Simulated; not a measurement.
# Fe2AlB2, a composed functional: a self-consistent calculation at fixed positions

Program: an electronic-structure code (development build), plane waves with its own PAW datasets. The cell matches entry 4343330 of the Crystallography Open Database, at 1.034 times its volume per atom.

## Input

Lengths are in Å, energies in eV and positions fractional. Keys for the starting density, mixing and convergence are left out.

```yaml
crystal:
  lattice:
    - [2.954582, 0.0, 0.0]
    - [1.477291, -5.561444, 0.0]
    - [0.0, 0.0, -2.888446]
  atoms:
    - { symbol: Fe, position: [0.14596, 0.70808, 0.0], spin: 4.0 }
    - { symbol: Fe, position: [0.85404, 0.29192, 0.0], spin: 4.0 }
    - { symbol: Al, position: [0.5, 0.0, 0.5] }
    - { symbol: B, position: [0.7068, 0.5864, 0.5] }
    - { symbol: B, position: [0.2932, 0.4136, 0.5] }
kpoints:
  mp_grid: { grid: [4, 2, 4], shift: [0, 0, 0] }
magnetization:
  spin_polarized: true
scf:
  occupations: { method: fermi_dirac, width: 0.0732 }
hamiltonian:
  pseudopotentials: { kind: paw }
  xc: { preset: r2scan0, exx: 0.08 }
basis:
  ecutwfc: 500
```

## Result

The hybrid ran on the mesh above. Its free energy and density were then corrected to a 6×3×6 mesh, by adding the change that an r2SCAN run showed between the two meshes.

- Free energy: -9824.7604 eV per cell, -1964.9521 eV per atom (its zero depends on the PAW datasets)
- Valence electrons: 41
- k-points at the start of the run: 18
- Spin: collinear
- Total spin moment of the cell: about 3.2 μB

Electrons near each atom are the smooth valence density's integral over a sphere (radii in Å: Fe 1.40, Al 1.40, B 1.15). The spheres may overlap, only waves up to 11 Å⁻¹ are summed, and the values aren't ionic charges. The spin moments are the program's own, from other spheres that don't overlap.

| Atom | Electrons | Spin moment, μB |
|---|---|---|
| Fe 1 | 16.33 | 1.68 |
| Fe 2 | 16.33 | 1.68 |
| Al 3 | 2.50 | -0.05 |
| B 4 | 3.37 | -0.03 |
| B 5 | 3.37 | -0.03 |

Long-wave Fourier components of the smooth valence density, as its integral over the cell times exp(-iG·r), in electrons:

| h k l | d, Å | Re | Im |
|---|---|---|---|
| 0 1 0 | 5.561 | -9.67 | 0.00 |
| 0 0 1 | 2.888 | 19.4 | 0.00 |
| 1 0 0 | 2.856 | 12.5 | 0.00 |
| 1 1 0 | 2.856 | 12.5 | 0.00 |
| 0 2 0 | 2.781 | -17.5 | 0.00 |
| 0 1 1 | 2.563 | -3.77 | 0.00 |
| 0 1 -1 | 2.563 | -3.77 | 0.00 |
| 1 2 0 | 2.311 | -16.5 | 0.00 |
| 1 -1 0 | 2.311 | -16.5 | 0.00 |
| 1 0 1 | 2.031 | 10.5 | 0.00 |
| 1 0 -1 | 2.031 | 10.5 | 0.00 |
| 1 1 1 | 2.031 | 10.5 | 0.00 |
| 1 1 -1 | 2.031 | 10.5 | 0.00 |
| 0 2 1 | 2.003 | -14.8 | 0.00 |

This state isn't known to be the ground state.
